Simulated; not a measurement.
# Tb2As2, a composed functional: a self-consistent calculation at fixed positions

Program: an electronic-structure code (development build), plane waves with its own PAW datasets. The cell is strained, with displaced atoms. It was generated, and needn't be a real material.

## Input

Lengths are in Å, energies in eV and positions fractional. Keys for the starting density, mixing and convergence are left out.

```yaml
crystal:
  lattice:
    - [-2.921156, 5.911234, 2.929812]
    - [2.922096, 0.006418, 2.917916]
    - [2.94683, 2.977612, -0.018317]
  atoms:
    - { symbol: Tb, position: [0.242623, 0.752588, 0.507974] }
    - { symbol: Tb, position: [0.739824, 0.250542, 0.483649] }
    - { symbol: As, position: [0.00102, 0.012331, 0.977566] }
    - { symbol: As, position: [0.4955, 0.519126, 0.003125] }
kpoints:
  mp_grid: { grid: [3, 5, 5], shift: [0.5, 0.0, 0.5] }
magnetization:
  spin_polarized: false
scf:
  occupations: { method: fermi_dirac }
  lower_state_search: standard
hamiltonian:
  pseudopotentials: { kind: paw }
  xc: { exchange: r2scan, correlation: pbe }
basis:
  ecutwfc: 500
```

## Result

- Free energy: -29635.3450 eV per cell, -7408.8362 eV per atom (its zero depends on the PAW datasets)
- Energy extrapolated to zero smearing: -29635.3212 eV per cell
- Valence electrons: 68
- k-points at the start of the run: 38
- Spin: not polarised

Electrons near each atom are the smooth valence density's integral over a sphere (radii in Å: Tb 1.40, As 1.40). The spheres may overlap, only waves up to 11 Å⁻¹ are summed, and the values aren't ionic charges.

| Atom | Electrons |
|---|---|
| Tb 1 | 16.70 |
| Tb 2 | 16.68 |
| As 3 | 14.28 |
| As 4 | 14.30 |

Long-wave Fourier components of the smooth valence density, as its integral over the cell times exp(-iG·r), in electrons:

| h k l | d, Å | Re | Im |
|---|---|---|---|
| 1 0 0 | 6.787 | -0.29 | -0.50 |
| 1 0 1 | 3.584 | 2.11 | 1.63 |
| 0 1 1 | 3.540 | -2.06 | 2.27 |
| 0 1 0 | 3.531 | 0.21 | 0.48 |
| 0 0 1 | 3.422 | -3.23 | 0.68 |
| 1 1 1 | 3.394 | -3.09 | -2.40 |
| 2 0 0 | 3.393 | -3.03 | -2.30 |
| 1 -1 0 | 3.384 | -3.27 | 0.77 |
| 2 0 1 | 2.965 | 42.6 | 4.74 |
| 1 -1 -1 | 2.934 | 42.3 | 1.85 |
| 1 1 0 | 2.930 | 42.4 | -0.74 |
| 1 0 -1 | 2.708 | -1.54 | -1.85 |
| 2 1 1 | 2.699 | 2.14 | 1.50 |
| 2 -1 0 | 2.693 | 0.36 | -1.02 |

This state isn't known to be the ground state.
